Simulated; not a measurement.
# Bi2N4Th4, a composed functional: a self-consistent calculation at fixed positions

Program: an electronic-structure code (development build), plane waves with its own PAW datasets. The cell is strained, with displaced atoms. It was generated, and needn't be a real material.

## Input

Lengths are in Å, energies in eV and positions fractional. Keys for the starting density, mixing and convergence are left out.

```yaml
crystal:
  lattice:
    - [-0.017876, 8.153871, 0.017789]
    - [4.006556, -0.008938, -0.016836]
    - [2.026946, 2.019134, -6.763626]
  atoms:
    - { symbol: Bi, position: [0.00122, 0.008345, 0.002783] }
    - { symbol: Bi, position: [0.498037, 0.002247, 0.001732] }
    - { symbol: "N", position: [0.137824, 0.761509, 0.498591] }
    - { symbol: "N", position: [0.624699, 0.7481, 0.504505] }
    - { symbol: "N", position: [0.384101, 0.268238, 0.495762] }
    - { symbol: "N", position: [0.866245, 0.247455, 0.512137] }
    - { symbol: Th, position: [0.167134, 0.345289, 0.312394] }
    - { symbol: Th, position: [0.667576, 0.339158, 0.312198] }
    - { symbol: Th, position: [0.332402, 0.645623, 0.687294] }
    - { symbol: Th, position: [0.824923, 0.65584, 0.692397] }
kpoints:
  mp_grid: { grid: [3, 5, 3], shift: [0.5, 0.0, 0.0] }
magnetization:
  spin_polarized: false
scf:
  occupations: { method: cold, width: 0.0212 }
  lower_state_search: "off"
hamiltonian:
  pseudopotentials: { kind: paw }
  xc: { exchange: { rpw86: 0.69, b88: 0.31 }, correlation: pbesol }
basis:
  ecutwfc: 420
```

## Result

- Free energy: -79876.8597 eV per cell, -7987.6860 eV per atom (its zero depends on the PAW datasets)
- Energy extrapolated to zero smearing: -79876.8595 eV per cell
- Valence electrons: 98
- k-points at the start of the run: 23
- Spin: not polarised

Electrons near each atom are the smooth valence density's integral over a sphere (radii in Å: Bi 1.40, N 1.02, Th 1.40). The spheres may overlap, only waves up to 11 Å⁻¹ are summed, and the values aren't ionic charges.

| Atom | Electrons |
|---|---|
| Bi 1 | 12.99 |
| Bi 2 | 12.99 |
| N 3 | 4.94 |
| N 4 | 4.96 |
| N 5 | 4.96 |
| N 6 | 4.95 |
| Th 7 | 8.62 |
| Th 8 | 8.67 |
| Th 9 | 8.69 |
| Th 10 | 8.65 |

Long-wave Fourier components of the smooth valence density, as the integral over the cell of the density times exp(-iG·r), in electrons:

| h k l | d, Å | Re | Im |
|---|---|---|---|
| 1 0 0 | 7.816 | -1.08 | 0.08 |
| 0 0 1 | 6.759 | -7.15 | 0.06 |
| 1 0 1 | 6.033 | 0.17 | -0.37 |
| 1 0 -1 | 4.516 | 1.48 | -0.07 |
| 2 0 0 | 3.908 | 7.20 | -0.23 |
| 2 0 1 | 3.899 | 6.92 | -0.48 |
| 0 1 1 | 3.850 | 7.50 | -1.17 |
| 0 1 0 | 3.833 | 6.75 | -0.94 |
| 1 -1 0 | 3.566 | 0.37 | 0.57 |
| 1 1 1 | 3.561 | -0.86 | -0.79 |
| 1 0 2 | 3.485 | 0.14 | -0.63 |
| 0 0 2 | 3.380 | 19.5 | -0.86 |
| 1 -1 -1 | 3.356 | 0.36 | -0.51 |
| 1 1 0 | 3.328 | 1.13 | -0.12 |

This state isn't known to be the ground state.
